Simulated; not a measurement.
# Ru2S2, LC-ωPBE: a self-consistent calculation at fixed positions

Program: an electronic-structure code (development build), plane waves with its own PAW datasets. The cell is a known structure type with other elements put in, at an estimated volume. It was generated, and needn't be a real material.

## Input

Lengths are in Å, energies in eV and positions fractional. Keys for the starting density, mixing and convergence are left out.

```yaml
crystal:
  lattice:
    - [1.925611, 3.335251, 0.0]
    - [-1.925611, 3.335251, 0.0]
    - [0.0, 0.0, 6.314471]
  atoms:
    - { symbol: Ru, position: [0.33333, 0.33334, 0.0] }
    - { symbol: Ru, position: [0.66666, 0.66667, 0.5] }
    - { symbol: S, position: [0.33333, 0.33334, 0.375] }
    - { symbol: S, position: [0.66666, 0.66667, 0.875] }
kpoints:
  mp_grid: { grid: [3, 3, 2], shift: [0, 0, 0] }
magnetization:
  spin_polarized: false
scf:
  occupations: { method: fermi_dirac }
hamiltonian:
  pseudopotentials: { kind: paw }
  xc: lc_wpbe
basis:
  ecutwfc: 420
```

## Result

The hybrid ran on the mesh above. Its free energy and density were then corrected to a 5×5×3 mesh, by adding the change that a PBE run showed between the two meshes.

- Free energy: -13555.3121 eV per cell, -3388.8280 eV per atom (its zero depends on the PAW datasets)
- Valence electrons: 44
- k-points at the start of the run: 6
- Spin: not polarised

Electrons near each atom are the smooth valence density's integral over a sphere (radii in Å: Ru 1.40, S 1.32). The spheres may overlap, only waves up to 11 Å⁻¹ are summed, and the values aren't ionic charges.

| Atom | Electrons |
|---|---|
| Ru 1 | 15.11 |
| Ru 2 | 15.11 |
| S 3 | 5.55 |
| S 4 | 5.55 |

Long-wave Fourier components of the smooth valence density, as its integral over the cell times exp(-iG·r), in electrons:

| h k l | d, Å | Re | Im |
|---|---|---|---|
| 0 1 0 | 3.335 | -13.5 | 0.00 |
| 1 0 0 | 3.335 | -13.5 | 0.00 |
| 1 1 0 | 3.335 | -13.5 | 0.00 |
| 0 0 2 | 3.157 | 20.0 | 5.56 |
| 0 1 1 | 2.949 | -3.02 | -13.4 |
| 0 1 -1 | 2.949 | 3.02 | -13.4 |
| 1 0 1 | 2.949 | -3.02 | -13.4 |
| 1 0 -1 | 2.949 | 3.02 | -13.4 |
| 1 1 1 | 2.949 | 3.02 | 13.4 |
| 1 1 -1 | 2.949 | -3.02 | 13.4 |
| 0 1 2 | 2.293 | -7.16 | -1.30 |
| 0 1 -2 | 2.293 | -7.16 | 1.30 |
| 1 0 2 | 2.293 | -7.16 | -1.30 |
| 1 0 -2 | 2.293 | -7.16 | 1.30 |

A later search on this cell and these settings reached a state 145 meV per atom lower, so the state above isn't the ground state.
